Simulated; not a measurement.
# B2Sc3S8Cl, a composed functional: a self-consistent calculation at fixed positions

Program: an electronic-structure code (development build), plane waves with its own PAW datasets. The cell is a known structure type with other elements put in, then strained and with its atoms displaced. It was generated, and needn't be a real material.

## Input

Lengths are in Å, energies in eV and positions fractional. Keys for the starting density, mixing and convergence are left out.

```yaml
crystal:
  lattice:
    - [3.765754, 6.524546, -0.005665]
    - [-3.756183, 6.51902, -0.004038]
    - [-0.001303, -0.004487, 6.044455]
  atoms:
    - { symbol: B, position: [0.659918, 0.682747, 0.390874] }
    - { symbol: B, position: [0.338604, 0.328403, 0.582452] }
    - { symbol: Sc, position: [0.491933, 0.493735, 0.000535] }
    - { symbol: Sc, position: [0.97214, 0.522433, 0.994023] }
    - { symbol: Sc, position: [0.510629, 0.998069, 0.958378] }
    - { symbol: S, position: [0.663985, 0.681671, 0.785004] }
    - { symbol: S, position: [0.360476, 0.316562, 0.234816] }
    - { symbol: S, position: [0.346842, 0.838999, 0.239668] }
    - { symbol: S, position: [0.819519, 0.367568, 0.251362] }
    - { symbol: S, position: [0.844971, 0.812733, 0.26851] }
    - { symbol: S, position: [0.175217, 0.169626, 0.757571] }
    - { symbol: S, position: [0.177915, 0.641897, 0.747681] }
    - { symbol: S, position: [0.622603, 0.17845, 0.773011] }
    - { symbol: Cl, position: [0.00631, 0.010893, 0.473255] }
kpoints:
  mp_grid: { grid: [3, 3, 3], shift: [0.0, 0.5, 0.0] }
magnetization:
  spin_polarized: false
scf:
  occupations: { method: fermi_dirac }
  lower_state_search: "off"
hamiltonian:
  pseudopotentials: { kind: paw }
  xc:
    exchange: { pbe: { weight: 1.0, kappa: 0.764, mu: 0.156 } }
    correlation: lyp
basis:
  ecutwfc: 420
```

## Result

- Free energy: -14858.8668 eV per cell, -1061.3476 eV per atom (its zero depends on the PAW datasets)
- Energy extrapolated to zero smearing: -14858.7544 eV per cell
- Valence electrons: 94
- k-points at the start of the run: 14
- Spin: not polarised

Electrons near each atom are the smooth valence density's integral over a sphere (radii in Å: B 1.15, Sc 1.40, S 1.32, Cl 1.28). The spheres may overlap, only waves up to 11 Å⁻¹ are summed, and the values aren't ionic charges.

| Atom | Electrons |
|---|---|
| B 1 | 2.26 |
| B 2 | 2.31 |
| Sc 3 | 9.62 |
| Sc 4 | 9.64 |
| Sc 5 | 9.91 |
| S 6 | 5.47 |
| S 7 | 5.36 |
| S 8 | 5.19 |
| S 9 | 5.25 |
| S 10 | 5.22 |
| S 11 | 5.21 |
| S 12 | 5.25 |
| S 13 | 5.46 |
| Cl 14 | 6.04 |

Long-wave Fourier components of the smooth valence density, as its integral over the cell times exp(-iG·r), in electrons:

| h k l | d, Å | Re | Im |
|---|---|---|---|
| 1 1 0 | 6.522 | -9.06 | 0.95 |
| 1 0 0 | 6.520 | -8.99 | 1.04 |
| 0 1 0 | 6.512 | -6.92 | 0.88 |
| 0 0 1 | 6.044 | 19.8 | 1.28 |
| 1 1 -1 | 4.436 | -8.11 | 4.30 |
| 1 0 -1 | 4.435 | -16.2 | 4.82 |
| 0 1 -1 | 4.431 | -14.7 | -0.39 |
| 1 0 1 | 4.430 | -9.56 | -0.82 |
| 1 1 1 | 4.430 | -15.0 | -3.20 |
| 0 1 1 | 4.429 | -9.35 | 2.18 |
| 2 1 0 | 3.767 | 0.82 | -5.81 |
| 1 2 0 | 3.762 | 0.47 | -2.99 |
| 1 -1 0 | 3.761 | 0.76 | -4.10 |
| 2 2 0 | 3.261 | 8.85 | 0.56 |

This state isn't known to be the ground state.
